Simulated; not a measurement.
# Ni4CeMg, r2SCANh: a self-consistent calculation at fixed positions

Program: an electronic-structure code (development build), plane waves with its own PAW datasets. The cell is a known structure type with other elements put in, at an estimated volume. It was generated, and needn't be a real material.

## Input

Lengths are in Å, energies in eV and positions fractional. Keys for the starting density, mixing and convergence are left out.

```yaml
crystal:
  lattice:
    - [0.0, 3.405974, 3.405974]
    - [3.405974, 0.0, 3.405974]
    - [3.405974, 3.405974, 0.0]
  atoms:
    - { symbol: Ni, position: [0.62567, 0.62567, 0.62567] }
    - { symbol: Ni, position: [0.12299, 0.62567, 0.62567] }
    - { symbol: Ni, position: [0.62567, 0.62567, 0.12299] }
    - { symbol: Ni, position: [0.62567, 0.12299, 0.62567] }
    - { symbol: Ce, position: [0.25, 0.25, 0.25] }
    - { symbol: Mg, position: [0.0, 0.0, 0.0] }
kpoints:
  mp_grid: { grid: [3, 3, 3], shift: [0, 0, 0] }
magnetization:
  spin_polarized: false
scf:
  occupations: { method: fermi_dirac }
hamiltonian:
  pseudopotentials: { kind: paw }
  xc: r2scanh
basis:
  ecutwfc: 500
```

## Result

The hybrid ran on the mesh above. Its free energy and density were then corrected to a 5×5×5 mesh, by adding the change that an r2SCAN run showed between the two meshes.

- Free energy: -31893.0627 eV per cell, -5315.5105 eV per atom (its zero depends on the PAW datasets)
- Valence electrons: 94
- k-points at the start of the run: 4
- Spin: not polarised

Electrons near each atom are the smooth valence density's integral over a sphere (radii in Å: Ni 1.38, Ce 1.40, Mg 1.40). The spheres may overlap, only waves up to 11 Å⁻¹ are summed, and the values aren't ionic charges.

| Atom | Electrons |
|---|---|
| Ni 1 | 18.13 |
| Ni 2 | 18.13 |
| Ni 3 | 18.13 |
| Ni 4 | 18.13 |
| Ce 5 | 9.59 |
| Mg 6 | 9.32 |

Long-wave Fourier components of the smooth valence density, as its integral over the cell times exp(-iG·r), in electrons:

| h k l | d, Å | Re | Im |
|---|---|---|---|
| 0 0 1 | 3.933 | -13.3 | 15.2 |
| 0 1 0 | 3.933 | -13.3 | 15.2 |
| 1 0 0 | 3.933 | -13.3 | 15.2 |
| 1 1 1 | 3.933 | -13.3 | -15.2 |
| 0 1 1 | 3.406 | 1.53 | 0.00 |
| 1 0 1 | 3.406 | 1.53 | 0.00 |
| 1 1 0 | 3.406 | 1.53 | 0.00 |
| 0 1 -1 | 2.408 | 9.08 | 0.00 |
| 1 0 -1 | 2.408 | 9.08 | 0.00 |
| 1 1 2 | 2.408 | 9.08 | 0.00 |
| 1 2 1 | 2.408 | 9.08 | 0.00 |
| 1 -1 0 | 2.408 | 9.08 | 0.00 |
| 2 1 1 | 2.408 | 9.08 | 0.00 |
| 0 1 2 | 2.054 | 21.1 | 16.7 |

This state isn't known to be the ground state.
